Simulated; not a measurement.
# Ba2Ti2O6, r2SCAN: a self-consistent calculation at fixed positions

Program: an electronic-structure code (development build), plane waves with its own PAW datasets. The cell matches entry 2100858 of the Crystallography Open Database, at 0.995 times its volume per atom.

## Input

Lengths are in Å, energies in eV and positions fractional. Keys for the starting density, mixing and convergence are left out.

```yaml
crystal:
  lattice:
    - [3.99356611, 0.0, 4.01173774]
    - [0.0, 3.99356611, 0.0]
    - [3.99356611, 0.0, -4.01173774]
  atoms:
    - { symbol: Ba, position: [0.0, 0.0, 0.0] }
    - { symbol: Ba, position: [0.5, 0.0, 0.5] }
    - { symbol: Ti, position: [0.491, 0.5, 0.009] }
    - { symbol: Ti, position: [0.991, 0.5, 0.509] }
    - { symbol: O, position: [0.258, 0.5, 0.242] }
    - { symbol: O, position: [0.758, 0.5, 0.742] }
    - { symbol: O, position: [0.0075, 0.0, 0.4925] }
    - { symbol: O, position: [0.5075, 0.0, 0.9925] }
    - { symbol: O, position: [0.2575, 0.5, 0.7425] }
    - { symbol: O, position: [0.7575, 0.5, 0.2425] }
kpoints:
  mp_grid: { grid: [3, 5, 3], shift: [0.5, 0.5, 0.5] }
magnetization:
  spin_polarized: true
scf:
  occupations: { method: fermi_dirac }
hamiltonian:
  pseudopotentials: { kind: paw }
  xc: r2scan
basis:
  ecutwfc: 500
```

## Result

- Free energy: -20367.6169 eV per cell, -2036.7617 eV per atom (its zero depends on the PAW datasets)
- Energy extrapolated to zero smearing: -20367.6169 eV per cell
- Valence electrons: 80
- k-points at the start of the run: 12
- Spin: collinear, with every site's spin moment under 0.01 μB

Electrons near each atom are the smooth valence density's integral over a sphere (radii in Å: Ba 1.40, Ti 1.40, O 0.95). The spheres may overlap, only waves up to 11 Å⁻¹ are summed, and the values aren't ionic charges.

| Atom | Electrons |
|---|---|
| Ba 1 | 7.44 |
| Ba 2 | 7.44 |
| Ti 3 | 11.72 |
| Ti 4 | 11.72 |
| O 5 | 5.75 |
| O 6 | 5.75 |
| O 7 | 5.74 |
| O 8 | 5.74 |
| O 9 | 5.74 |
| O 10 | 5.74 |

Long-wave Fourier components of the smooth valence density, as its integral over the cell times exp(-iG·r), in electrons:

| h k l | d, Å | Re | Im |
|---|---|---|---|
| 1 0 -1 | 4.012 | -16.9 | -1.07 |
| 0 1 0 | 3.994 | -17.0 | 0.00 |
| 1 0 1 | 3.994 | -17.0 | 0.00 |
| 0 0 2 | 2.830 | 10.9 | -2.47 |
| 1 1 -1 | 2.830 | 10.9 | 2.47 |
| 1 -1 -1 | 2.830 | 10.9 | 2.47 |
| 2 0 0 | 2.830 | 10.9 | 2.47 |
| 1 1 1 | 2.824 | 10.9 | 0.00 |
| 1 -1 1 | 2.824 | 10.9 | 0.00 |
| 0 1 2 | 2.309 | 14.2 | 3.43 |
| 0 1 -2 | 2.309 | 14.2 | -3.43 |
| 2 1 0 | 2.309 | 14.2 | -3.43 |
| 2 -1 0 | 2.309 | 14.2 | -3.43 |
| 2 0 -2 | 2.006 | 29.2 | -1.45 |

This state isn't known to be the ground state.
